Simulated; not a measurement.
# Nb2O4Na2, a composed functional: a self-consistent calculation at fixed positions

Program: an electronic-structure code (development build), plane waves with its own PAW datasets. The cell is strained, with displaced atoms. It was generated, and needn't be a real material.

## Input

Lengths are in Å, energies in eV and positions fractional. Keys for the starting density, mixing and convergence are left out.

```yaml
crystal:
  lattice:
    - [3.021971, -0.029294, -0.035129]
    - [-1.536355, 2.641033, 0.025814]
    - [-0.138459, 0.037544, 11.951602]
  atoms:
    - { symbol: Nb, position: [0.662573, 0.288549, 0.274883] }
    - { symbol: Nb, position: [0.361002, 0.688392, 0.750718] }
    - { symbol: O, position: [0.330812, 0.626845, 0.139596] }
    - { symbol: O, position: [0.602292, 0.300099, 0.632072] }
    - { symbol: O, position: [0.317056, 0.690833, 0.354178] }
    - { symbol: O, position: [0.693581, 0.28403, 0.876461] }
    - { symbol: Na, position: [0.959999, 0.995373, 0.002162] }
    - { symbol: Na, position: [0.945527, 0.945051, 0.504567] }
kpoints:
  mp_grid: { grid: [7, 7, 2], shift: [0.5, 0.5, 0.0] }
magnetization:
  spin_polarized: false
scf:
  occupations: { method: fermi_dirac }
  lower_state_search: "off"
hamiltonian:
  pseudopotentials: { kind: paw }
  xc:
    exchange: { pbe: { weight: 1.0, kappa: 1.212, mu: 0.1053 } }
    correlation: pbe
basis:
  ecutwfc: 420
```

## Result

- Free energy: -14134.2329 eV per cell, -1766.7791 eV per atom (its zero depends on the PAW datasets)
- Energy extrapolated to zero smearing: -14134.2190 eV per cell
- Valence electrons: 68
- k-points at the start of the run: 50
- Spin: not polarised

Electrons near each atom are the smooth valence density's integral over a sphere (radii in Å: Nb 1.40, O 0.95, Na 1.40). The spheres may overlap, only waves up to 11 Å⁻¹ are summed, and the values aren't ionic charges.

| Atom | Electrons |
|---|---|
| Nb 1 | 11.98 |
| Nb 2 | 11.35 |
| O 3 | 5.53 |
| O 4 | 5.64 |
| O 5 | 5.90 |
| O 6 | 5.60 |
| Na 7 | 8.58 |
| Na 8 | 8.52 |

Long-wave Fourier components of the smooth valence density, as the integral over the cell of the density times exp(-iG·r), in electrons:

| h k l | d, Å | Re | Im |
|---|---|---|---|
| 0 0 1 | 11.949 | -1.39 | -0.45 |
| 0 0 2 | 5.974 | -7.64 | 2.52 |
| 0 0 3 | 3.983 | 4.62 | 1.80 |
| 0 0 4 | 2.987 | 8.57 | -4.94 |
| 1 -1 0 | 2.641 | -2.87 | 3.07 |
| 0 1 0 | 2.626 | 2.45 | 0.86 |
| 1 0 0 | 2.597 | -2.62 | 3.20 |
| 1 -1 -1 | 2.591 | -0.69 | 2.61 |
| 0 1 1 | 2.568 | 0.00 | -0.61 |
| 1 -1 1 | 2.566 | 0.55 | 4.94 |
| 0 1 -1 | 2.562 | -0.16 | -2.84 |
| 1 0 -1 | 2.547 | 2.55 | 0.85 |
| 1 0 1 | 2.529 | 0.53 | -1.33 |
| 1 -1 -2 | 2.436 | 18.0 | 4.32 |

This state isn't known to be the ground state.
